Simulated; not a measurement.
# Sr2CdN2, LDA with spin-orbit coupling: a self-consistent calculation at fixed positions

Program: an electronic-structure code (development build), plane waves with its own PAW datasets. The cell is a known structure type with other elements put in, then strained and with its atoms displaced. It was generated, and needn't be a real material.

## Input

Lengths are in Å, energies in eV and positions fractional. Keys for the starting density, mixing and convergence are left out.

```yaml
crystal:
  lattice:
    - [0.026679, 3.851488, 0.014752]
    - [3.840893, 0.026679, -0.05578]
    - [2.027324, 1.914346, -6.674073]
  atoms:
    - { symbol: Sr, position: [0.348364, 0.324955, 0.329934] }
    - { symbol: Sr, position: [0.683912, 0.612561, 0.698365] }
    - { symbol: Cd, position: [0.966933, 0.010491, 0.00676] }
    - { symbol: "N", position: [0.125642, 0.172357, 0.731243] }
    - { symbol: "N", position: [0.874033, 0.859697, 0.297833] }
kpoints:
  mp_grid: { grid: [5, 5, 3], shift: [0.5, 0.0, 0.0] }
magnetization:
  noncollinear: true
  spin_orbit: true
scf:
  occupations: { method: fermi_dirac }
hamiltonian:
  pseudopotentials: { kind: paw_fr }
  xc: lda
basis:
  ecutwfc: 420
```

## Result

- Free energy: -15759.9726 eV per cell, -3151.9945 eV per atom (its zero depends on the PAW datasets)
- Energy extrapolated to zero smearing: -15759.9692 eV per cell
- Valence electrons: 50
- k-points at the start of the run: 38
- Spin: spinor wavefunctions, with every site's spin moment under 0.01 μB

Electrons near each atom are the smooth valence density's integral over a sphere (radii in Å: Sr 1.40, Cd 1.40, N 1.02). The spheres may overlap, only waves up to 11 Å⁻¹ are summed, and the values aren't ionic charges.

| Atom | Electrons |
|---|---|
| Sr 1 | 8.10 |
| Sr 2 | 8.16 |
| Cd 3 | 19.51 |
| N 4 | 4.86 |
| N 5 | 4.74 |

Long-wave Fourier components of the smooth valence density, as its integral over the cell times exp(-iG·r), in electrons:

| h k l | d, Å | Re | Im |
|---|---|---|---|
| 0 0 1 | 6.651 | 9.52 | -0.01 |
| 0 1 1 | 3.717 | 15.3 | -3.33 |
| 1 0 0 | 3.707 | 14.9 | 3.73 |
| 1 0 1 | 3.692 | 12.6 | 3.40 |
| 0 1 0 | 3.661 | 12.6 | -2.82 |
| 0 0 2 | 3.326 | 0.19 | 1.33 |
| 0 1 2 | 2.945 | 16.6 | -0.20 |
| 1 0 -1 | 2.919 | 16.0 | 2.63 |
| 1 0 2 | 2.896 | 15.2 | 0.37 |
| 0 1 -1 | 2.862 | 15.0 | 2.15 |
| 1 1 1 | 2.738 | 26.9 | 0.08 |
| 1 -1 0 | 2.700 | 25.6 | 1.69 |
| 1 1 2 | 2.546 | 7.33 | 1.33 |
| 1 -1 -1 | 2.525 | 7.13 | 4.39 |

This state isn't known to be the ground state.
